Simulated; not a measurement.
# AuAgTeSeBr6, PBE: a self-consistent calculation at fixed positions

Program: an electronic-structure code (development build), plane waves with its own PAW datasets. The cell is a crystal's, with a point defect. It was generated, and needn't be a real material.

## Input

Lengths are in Å, energies in eV and positions fractional. Keys for the starting density, mixing and convergence are left out.

```yaml
crystal:
  lattice:
    - [0.123985, 5.560719, 5.763065]
    - [5.142929, 0.311736, 5.575314]
    - [5.407877, 5.637916, 0.046787]
  atoms:
    - { symbol: Au, position: [0.925235, 0.087984, 0.004965] }
    - { symbol: Ag, position: [0.506464, 0.520131, 0.500515] }
    - { symbol: Te, position: [0.276974, 0.213464, 0.263391] }
    - { symbol: Se, position: [0.769012, 0.680882, 0.728894] }
    - { symbol: Br, position: [0.312673, 0.66331, 0.283211] }
    - { symbol: Br, position: [0.24056, 0.800418, 0.703568] }
    - { symbol: Br, position: [0.71127, 0.294383, 0.765886] }
    - { symbol: Br, position: [0.730592, 0.228949, 0.295567] }
    - { symbol: Br, position: [0.236049, 0.218551, 0.782946] }
    - { symbol: Br, position: [0.769562, 0.769001, 0.287023] }
kpoints:
  mp_grid: { grid: [3, 3, 3], shift: [0.0, 0.0, 0.5] }
magnetization:
  spin_polarized: false
scf:
  occupations: { method: fermi_dirac, width: 0.0191 }
hamiltonian:
  pseudopotentials: { kind: paw }
  xc: pbe
total_charge: -2
basis:
  ecutwfc: 420
```

## Result

- Free energy: -49874.5000 eV per cell, -4987.4500 eV per atom (its zero depends on the PAW datasets)
- Energy extrapolated to zero smearing: -49874.4879 eV per cell
- Valence electrons: 114
- k-points at the start of the run: 14
- Spin: not polarised

Electrons near each atom are the smooth valence density's integral over a sphere (radii in Å: Au 1.40, Ag 1.40, Te 1.40, Se 1.40, Br 1.40). The spheres may overlap, only waves up to 11 Å⁻¹ are summed, and the values aren't ionic charges.

| Atom | Electrons |
|---|---|
| Au 1 | 17.92 |
| Ag 2 | 18.25 |
| Te 3 | 13.88 |
| Se 4 | 14.63 |
| Br 5 | 6.17 |
| Br 6 | 6.08 |
| Br 7 | 6.17 |
| Br 8 | 6.25 |
| Br 9 | 6.04 |
| Br 10 | 6.02 |

Long-wave Fourier components of the smooth valence density, as its integral over the cell times exp(-iG·r), in electrons:

| h k l | d, Å | Re | Im |
|---|---|---|---|
| 1 1 1 | 6.449 | 9.65 | 0.99 |
| 0 0 1 | 6.388 | -7.41 | 0.16 |
| 1 0 0 | 6.239 | -5.39 | 9.11 |
| 0 1 0 | 5.967 | -5.72 | -7.55 |
| 1 1 0 | 5.640 | 16.6 | -8.94 |
| 1 0 1 | 5.429 | 15.1 | 10.0 |
| 0 1 1 | 5.202 | 14.3 | -21.3 |
| 2 1 1 | 4.000 | 43.5 | 7.57 |
| 1 1 2 | 3.902 | 41.3 | -0.09 |
| 1 0 -1 | 3.879 | 42.1 | 0.44 |
| 0 1 -1 | 3.828 | 41.3 | -6.37 |
| 1 2 1 | 3.771 | 35.5 | 1.14 |
| 1 -1 0 | 3.625 | 35.9 | 1.60 |
| 2 1 0 | 3.407 | -4.09 | 6.41 |

This state isn't known to be the ground state.
